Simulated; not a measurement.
# Rb4S6Tb2, r2SCAN: a self-consistent calculation at fixed positions

Program: an electronic-structure code (development build), plane waves with its own PAW datasets. The cell is a known structure type with other elements put in, at an estimated volume. It was generated, and needn't be a real material.

## Input

Lengths are in Å, energies in eV and positions fractional. Keys for the starting density, mixing and convergence are left out.

```yaml
crystal:
  lattice:
    - [5.952073, 4.031698, 0.0]
    - [5.952073, -4.031698, 0.0]
    - [0.0, 0.0, -6.654756]
  atoms:
    - { symbol: Rb, position: [0.477, 0.195, 0.75] }
    - { symbol: Rb, position: [0.523, 0.805, 0.25] }
    - { symbol: Rb, position: [0.805, 0.523, 0.75] }
    - { symbol: Rb, position: [0.195, 0.477, 0.25] }
    - { symbol: S, position: [0.36, 0.64, 0.85] }
    - { symbol: S, position: [0.64, 0.36, 0.35] }
    - { symbol: S, position: [0.133, 0.133, 0.0] }
    - { symbol: S, position: [0.867, 0.867, 0.5] }
    - { symbol: S, position: [0.867, 0.867, 0.0] }
    - { symbol: S, position: [0.133, 0.133, 0.5] }
    - { symbol: Tb, position: [0.094, 0.906, 0.75] }
    - { symbol: Tb, position: [0.906, 0.094, 0.25] }
kpoints:
  mp_grid: { grid: [3, 3, 3], shift: [0.0, 0.0, 0.0] }
magnetization:
  spin_polarized: false
scf:
  occupations: { method: fermi_dirac }
  lower_state_search: standard
hamiltonian:
  pseudopotentials: { kind: paw }
  xc: r2scan
basis:
  ecutwfc: 500
```

## Result

- Free energy: -38463.3177 eV per cell, -3205.2765 eV per atom (its zero depends on the PAW datasets)
- Energy extrapolated to zero smearing: -38463.1913 eV per cell
- Valence electrons: 110
- k-points at the start of the run: 14 (the crystal's symmetry wasn't imposed)
- Spin: not polarised

Electrons near each atom are the smooth valence density's integral over a sphere (radii in Å: Rb 1.40, S 1.32, Tb 1.40). The spheres may overlap, only waves up to 11 Å⁻¹ are summed, and the values aren't ionic charges.

| Atom | Electrons |
|---|---|
| Rb 1 | 7.51 |
| Rb 2 | 7.51 |
| Rb 3 | 7.51 |
| Rb 4 | 7.51 |
| S 5 | 5.51 |
| S 6 | 5.51 |
| S 7 | 5.53 |
| S 8 | 5.53 |
| S 9 | 5.53 |
| S 10 | 5.53 |
| Tb 11 | 17.49 |
| Tb 12 | 17.49 |

Long-wave Fourier components of the smooth valence density, as its integral over the cell times exp(-iG·r), in electrons:

| h k l | d, Å | Re | Im |
|---|---|---|---|
| 0 1 0 | 6.676 | 25.4 | 0.01 |
| 1 0 0 | 6.676 | 25.4 | 0.01 |
| 1 1 0 | 5.952 | 27.3 | 0.02 |
| 0 1 1 | 4.713 | -12.4 | 4.14 |
| 0 1 -1 | 4.713 | 12.4 | 4.14 |
| 1 0 1 | 4.713 | 12.4 | -4.14 |
| 1 0 -1 | 4.713 | -12.4 | -4.14 |
| 1 -1 0 | 4.032 | 20.5 | 0.00 |
| 1 2 0 | 3.560 | 18.8 | 0.01 |
| 2 1 0 | 3.560 | 18.8 | 0.01 |
| 1 -1 1 | 3.448 | 37.5 | 3.86 |
| 1 -1 -1 | 3.448 | -37.5 | 3.86 |
| 0 2 0 | 3.338 | 8.86 | -0.01 |
| 2 0 0 | 3.338 | 8.86 | -0.01 |

This state isn't known to be the ground state.
